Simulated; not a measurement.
# SrGe2Cd2, revPBE with spin-orbit coupling: a self-consistent calculation at fixed positions

Program: an electronic-structure code (development build), plane waves with its own PAW datasets. The cell matches entry 7222881 of the Crystallography Open Database, at 1.030 times its volume per atom.

## Input

Lengths are in Å, energies in eV and positions fractional. Keys for the starting density, mixing and convergence are left out.

```yaml
crystal:
  lattice:
    - [0.0, 4.605739, 0.0]
    - [4.605739, 0.0, 0.0]
    - [2.302869, 2.302869, -5.873327]
  atoms:
    - { symbol: Sr, position: [0.0, 0.0, 0.0] }
    - { symbol: Ge, position: [0.391, 0.391, 0.218] }
    - { symbol: Ge, position: [0.609, 0.609, 0.782] }
    - { symbol: Cd, position: [0.75, 0.25, 0.5] }
    - { symbol: Cd, position: [0.25, 0.75, 0.5] }
kpoints:
  mp_grid: { grid: [4, 4, 3], shift: [0.5, 0.5, 0.5] }
magnetization:
  noncollinear: true
  spin_orbit: true
scf:
  occupations: { method: fermi_dirac }
hamiltonian:
  pseudopotentials: { kind: paw_fr }
  xc: revpbe
basis:
  ecutwfc: 420
```

## Result

- Free energy: -28675.5437 eV per cell, -5735.1087 eV per atom (its zero depends on the PAW datasets)
- Energy extrapolated to zero smearing: -28675.5143 eV per cell
- Valence electrons: 78
- k-points at the start of the run: 16
- Spin: spinor wavefunctions, with every site's spin moment under 0.01 μB

Electrons near each atom are the smooth valence density's integral over a sphere (radii in Å: Sr 1.40, Ge 1.40, Cd 1.40). The spheres may overlap, only waves up to 11 Å⁻¹ are summed, and the values aren't ionic charges.

| Atom | Electrons |
|---|---|
| Sr 1 | 7.96 |
| Ge 2 | 12.86 |
| Ge 3 | 12.86 |
| Cd 4 | 18.72 |
| Cd 5 | 18.72 |

Long-wave Fourier components of the smooth valence density, as its integral over the cell times exp(-iG·r), in electrons:

| h k l | d, Å | Re | Im |
|---|---|---|---|
| 0 0 1 | 5.873 | -22.8 | 0.00 |
| 0 1 0 | 4.288 | -11.3 | 0.00 |
| 0 1 1 | 4.288 | -11.3 | 0.00 |
| 1 0 0 | 4.288 | -11.3 | 0.00 |
| 1 0 1 | 4.288 | -11.3 | 0.00 |
| 1 -1 0 | 3.257 | -3.19 | 0.00 |
| 1 1 1 | 3.257 | -3.17 | 0.00 |
| 0 1 2 | 2.983 | 13.6 | 0.00 |
| 0 1 -1 | 2.983 | 13.6 | 0.00 |
| 1 0 2 | 2.983 | 13.6 | 0.00 |
| 1 0 -1 | 2.983 | 13.6 | 0.00 |
| 0 0 2 | 2.937 | 13.2 | 0.00 |
| 1 1 0 | 2.848 | 34.0 | 0.00 |
| 1 1 2 | 2.848 | 34.0 | 0.00 |

This state isn't known to be the ground state.
